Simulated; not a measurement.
# LiB2Pd, a composed functional: a self-consistent calculation at fixed positions

Program: an electronic-structure code (development build), plane waves with its own PAW datasets. The cell is a known structure type with other elements put in, then strained and with its atoms displaced. It was generated, and needn't be a real material.

## Input

Lengths are in Å, energies in eV and positions fractional. Keys for the starting density, mixing and convergence are left out.

```yaml
crystal:
  lattice:
    - [0.02616, 2.55659, 2.560766]
    - [2.519511, 0.020525, 2.566402]
    - [2.568714, 2.611429, -0.028678]
  atoms:
    - { symbol: Li, position: [0.01808, 0.980357, 0.030677] }
    - { symbol: B, position: [0.24275, 0.238617, 0.235379] }
    - { symbol: B, position: [0.762658, 0.775119, 0.742762] }
    - { symbol: Pd, position: [0.49257, 0.508576, 0.500652] }
kpoints:
  mp_grid: { grid: [6, 6, 6], shift: [0.5, 0.0, 0.5] }
magnetization:
  spin_polarized: false
scf:
  occupations: { method: fermi_dirac }
  lower_state_search: "off"
hamiltonian:
  pseudopotentials: { kind: paw }
  xc: { exchange: { pbe: 0.78, b88: 0.22 }, correlation: pbe }
basis:
  ecutwfc: 420
```

## Result

- Free energy: -7491.7376 eV per cell, -1872.9344 eV per atom (its zero depends on the PAW datasets)
- Energy extrapolated to zero smearing: -7491.7251 eV per cell
- Valence electrons: 27
- k-points at the start of the run: 108
- Spin: not polarised

Electrons near each atom are the smooth valence density's integral over a sphere (radii in Å: Li 1.40, B 1.15, Pd 1.40). The spheres may overlap, only waves up to 11 Å⁻¹ are summed, and the values aren't ionic charges.

| Atom | Electrons |
|---|---|
| Li 1 | 4.19 |
| B 2 | 2.85 |
| B 3 | 2.85 |
| Pd 4 | 18.12 |

Long-wave Fourier components of the smooth valence density, as its integral over the cell times exp(-iG·r), in electrons:

| h k l | d, Å | Re | Im |
|---|---|---|---|
| 0 0 1 | 3.008 | -9.67 | -0.33 |
| 1 1 1 | 2.964 | -10.1 | -0.24 |
| 0 1 0 | 2.931 | -9.18 | 0.85 |
| 1 0 0 | 2.923 | -9.29 | -0.77 |
| 1 1 0 | 2.578 | 9.90 | 0.07 |
| 1 0 1 | 2.573 | 9.77 | -0.23 |
| 0 1 1 | 2.530 | 9.73 | -0.76 |
| 0 1 -1 | 1.833 | 8.19 | 0.05 |
| 1 1 2 | 1.831 | 8.18 | -0.55 |
| 1 0 -1 | 1.814 | 8.10 | 0.37 |
| 2 1 1 | 1.809 | 8.01 | -0.18 |
| 1 2 1 | 1.798 | 7.94 | -0.50 |
| 1 -1 0 | 1.778 | 7.71 | 0.29 |
| 1 0 2 | 1.569 | -3.52 | -0.79 |

This state isn't known to be the ground state.
